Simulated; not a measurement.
# Tl4Se8Al4, PBE: a self-consistent calculation at fixed positions

Program: an electronic-structure code (development build), plane waves with its own PAW datasets. The cell is strained, with displaced atoms. It was generated, and needn't be a real material.

## Input

Lengths are in Å, energies in eV and positions fractional. Keys for the starting density, mixing and convergence are left out.

```yaml
crystal:
  lattice:
    - [0.005009, 8.133247, 6.334996]
    - [4.072854, -4.068226, 3.172778]
    - [4.068532, 4.06857, -3.166781]
  atoms:
    - { symbol: Tl, position: [0.062383, 0.146198, 0.942893] }
    - { symbol: Tl, position: [0.619242, 0.610499, 0.385185] }
    - { symbol: Tl, position: [0.394107, 0.346322, 0.657593] }
    - { symbol: Tl, position: [0.900038, 0.854536, 0.109654] }
    - { symbol: Se, position: [0.298183, 0.821982, 0.499876] }
    - { symbol: Se, position: [0.844907, 0.324111, 0.018292] }
    - { symbol: Se, position: [0.06794, 0.258441, 0.424069] }
    - { symbol: Se, position: [0.605455, 0.711899, 0.874356] }
    - { symbol: Se, position: [0.165317, 0.706913, 0.968428] }
    - { symbol: Se, position: [0.653356, 0.108834, 0.489382] }
    - { symbol: Se, position: [0.402525, 0.276442, 0.078713] }
    - { symbol: Se, position: [0.90042, 0.804383, 0.614773] }
    - { symbol: Al, position: [0.392432, 0.940515, 0.093088] }
    - { symbol: Al, position: [0.868081, 0.309676, 0.62508] }
    - { symbol: Al, position: [0.126942, 0.572893, 0.29632] }
    - { symbol: Al, position: [0.60749, 0.137324, 0.861507] }
kpoints:
  mp_grid: { grid: [2, 3, 3], shift: [0.0, 0.5, 0.0] }
magnetization:
  spin_polarized: false
scf:
  occupations: { method: fermi_dirac }
  lower_state_search: "off"
hamiltonian:
  pseudopotentials: { kind: paw }
  xc: pbe
basis:
  ecutwfc: 420
```

## Result

- Free energy: -91684.4467 eV per cell, -5730.2779 eV per atom (its zero depends on the PAW datasets)
- Energy extrapolated to zero smearing: -91684.4378 eV per cell
- Valence electrons: 192
- k-points at the start of the run: 10
- Spin: not polarised

Electrons near each atom are the smooth valence density's integral over a sphere (radii in Å: Tl 1.40, Se 1.40, Al 1.40). The spheres may overlap, only waves up to 11 Å⁻¹ are summed, and the values aren't ionic charges.

| Atom | Electrons |
|---|---|
| Tl 1 | 11.39 |
| Tl 2 | 11.19 |
| Tl 3 | 11.21 |
| Tl 4 | 11.29 |
| Se 5 | 14.89 |
| Se 6 | 15.02 |
| Se 7 | 15.18 |
| Se 8 | 14.84 |
| Se 9 | 14.98 |
| Se 10 | 15.03 |
| Se 11 | 15.13 |
| Se 12 | 14.82 |
| Al 13 | 2.02 |
| Al 14 | 2.02 |
| Al 15 | 2.03 |
| Al 16 | 1.99 |

Long-wave Fourier components of the smooth valence density, as its integral over the cell times exp(-iG·r), in electrons:

| h k l | d, Å | Re | Im |
|---|---|---|---|
| 1 0 0 | 9.996 | 7.01 | 3.95 |
| 0 1 0 | 6.317 | 4.84 | 0.45 |
| 0 0 1 | 6.311 | 4.13 | 5.36 |
| 1 0 1 | 5.755 | 10.2 | -6.18 |
| 1 -1 0 | 5.754 | 15.8 | 2.82 |
| 1 1 0 | 5.004 | 8.54 | 3.71 |
| 0 1 -1 | 5.001 | 2.02 | -5.00 |
| 2 0 0 | 4.998 | 7.28 | 0.19 |
| 1 0 -1 | 4.997 | 13.0 | 2.05 |
| 1 -1 1 | 4.987 | 5.36 | -1.54 |
| 2 0 1 | 4.253 | 5.56 | 9.65 |
| 2 -1 0 | 4.250 | -12.3 | 20.2 |
| 1 1 -1 | 4.090 | 11.3 | -2.84 |
| 0 1 1 | 4.071 | -25.8 | -3.22 |

This state isn't known to be the ground state.
